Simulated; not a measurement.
# Ru2Pr2Si2, PBE: a self-consistent calculation at fixed positions

Program: an electronic-structure code (development build), plane waves with its own PAW datasets. The cell is strained, with displaced atoms. It was generated, and needn't be a real material.

## Input

Lengths are in Å, energies in eV and positions fractional. Keys for the starting density, mixing and convergence are left out.

```yaml
crystal:
  lattice:
    - [4.184159, 0.004439, -0.0064]
    - [0.004439, 4.185593, 0.002471]
    - [-0.010504, 0.004055, 6.875089]
  atoms:
    - { symbol: Ru, position: [0.717443, 0.291203, 0.983523] }
    - { symbol: Ru, position: [0.244971, 0.760341, 0.021873] }
    - { symbol: Pr, position: [0.305684, 0.204746, 0.696087] }
    - { symbol: Pr, position: [0.751552, 0.783307, 0.343618] }
    - { symbol: Si, position: [0.288864, 0.213355, 0.183883] }
    - { symbol: Si, position: [0.752484, 0.772979, 0.828639] }
kpoints:
  mp_grid: { grid: [4, 4, 3], shift: [0.0, 0.0, 0.5] }
magnetization:
  spin_polarized: false
scf:
  occupations: { method: fermi_dirac }
  lower_state_search: "off"
hamiltonian:
  pseudopotentials: { kind: paw }
  xc: pbe
basis:
  ecutwfc: 420
```

## Result

- Free energy: -26900.5948 eV per cell, -4483.4325 eV per atom (its zero depends on the PAW datasets)
- Energy extrapolated to zero smearing: -26900.1909 eV per cell
- Valence electrons: 66
- k-points at the start of the run: 26
- Spin: not polarised

Electrons near each atom are the smooth valence density's integral over a sphere (radii in Å: Ru 1.40, Pr 1.40, Si 1.40). The spheres may overlap, only waves up to 11 Å⁻¹ are summed, and the values aren't ionic charges.

| Atom | Electrons |
|---|---|
| Ru 1 | 15.56 |
| Ru 2 | 15.50 |
| Pr 3 | 10.60 |
| Pr 4 | 10.46 |
| Si 5 | 3.94 |
| Si 6 | 3.91 |

Long-wave Fourier components of the smooth valence density, as its integral over the cell times exp(-iG·r), in electrons:

| h k l | d, Å | Re | Im |
|---|---|---|---|
| 0 0 1 | 6.875 | 21.9 | 0.62 |
| 0 1 0 | 4.186 | 2.51 | 0.55 |
| 1 0 0 | 4.184 | -5.38 | 0.29 |
| 1 0 -1 | 3.579 | -7.67 | 0.48 |
| 0 1 1 | 3.577 | 8.42 | -1.03 |
| 0 1 -1 | 3.573 | -15.0 | -1.23 |
| 1 0 1 | 3.569 | 5.02 | -3.96 |
| 0 0 2 | 3.438 | 11.1 | 1.45 |
| 1 1 0 | 2.962 | 6.22 | 0.90 |
| 1 -1 0 | 2.956 | -6.36 | -7.79 |
| 1 1 -1 | 2.722 | 20.5 | -0.50 |
| 1 1 1 | 2.719 | 21.4 | -2.26 |
| 1 -1 -1 | 2.719 | -23.0 | -4.72 |
| 1 -1 1 | 2.713 | -16.3 | -4.36 |

This state isn't known to be the ground state.
